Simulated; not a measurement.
# PbH, a composed functional: a self-consistent calculation at fixed positions

Program: an electronic-structure code (development build), plane waves with its own PAW datasets. The cell is a known structure type with other elements put in, at an estimated volume. It was generated, and needn't be a real material.

## Input

Lengths are in Å, energies in eV and positions fractional. Keys for the starting density, mixing and convergence are left out.

```yaml
crystal:
  lattice:
    - [0.0, 2.720817, 2.720817]
    - [2.720817, 0.0, 2.720817]
    - [2.720817, 2.720817, 0.0]
  atoms:
    - { symbol: Pb, position: [0.0, 0.0, 0.0] }
    - { symbol: H, position: [0.5, 0.5, 0.5] }
kpoints:
  mp_grid: { grid: [6, 6, 6], shift: [0.0, 0.0, 0.0] }
magnetization:
  spin_polarized: false
scf:
  occupations: { method: fermi_dirac }
  lower_state_search: "off"
hamiltonian:
  pseudopotentials: { kind: paw }
  xc: { exchange: r2scan, correlation: pbe }
basis:
  ecutwfc: 500
```

## Result

- Free energy: -11933.9374 eV per cell, -5966.9687 eV per atom (its zero depends on the PAW datasets)
- Energy extrapolated to zero smearing: -11933.9281 eV per cell
- Valence electrons: 15
- k-points at the start of the run: 16
- Spin: not polarised

Electrons near each atom are the smooth valence density's integral over a sphere (radii in Å: Pb 1.40, H 0.66). The spheres may overlap, only waves up to 11 Å⁻¹ are summed, and the values aren't ionic charges.

| Atom | Electrons |
|---|---|
| Pb 1 | 11.82 |
| H 2 | 0.55 |

Long-wave Fourier components of the smooth valence density, as its integral over the cell times exp(-iG·r), in electrons:

| h k l | d, Å | Re | Im |
|---|---|---|---|
| 0 0 1 | 3.142 | 7.04 | 0.00 |
| 0 1 0 | 3.142 | 7.04 | 0.00 |
| 1 0 0 | 3.142 | 7.04 | 0.00 |
| 1 1 1 | 3.142 | 7.04 | 0.00 |
| 0 1 1 | 2.721 | 7.36 | 0.00 |
| 1 0 1 | 2.721 | 7.36 | 0.00 |
| 1 1 0 | 2.721 | 7.36 | 0.00 |
| 0 1 -1 | 1.924 | 4.40 | 0.00 |
| 1 0 -1 | 1.924 | 4.40 | 0.00 |
| 1 1 2 | 1.924 | 4.40 | 0.00 |
| 1 2 1 | 1.924 | 4.40 | 0.00 |
| 1 -1 0 | 1.924 | 4.40 | 0.00 |
| 2 1 1 | 1.924 | 4.40 | 0.00 |
| 0 1 2 | 1.641 | 2.64 | 0.00 |

This state isn't known to be the ground state.
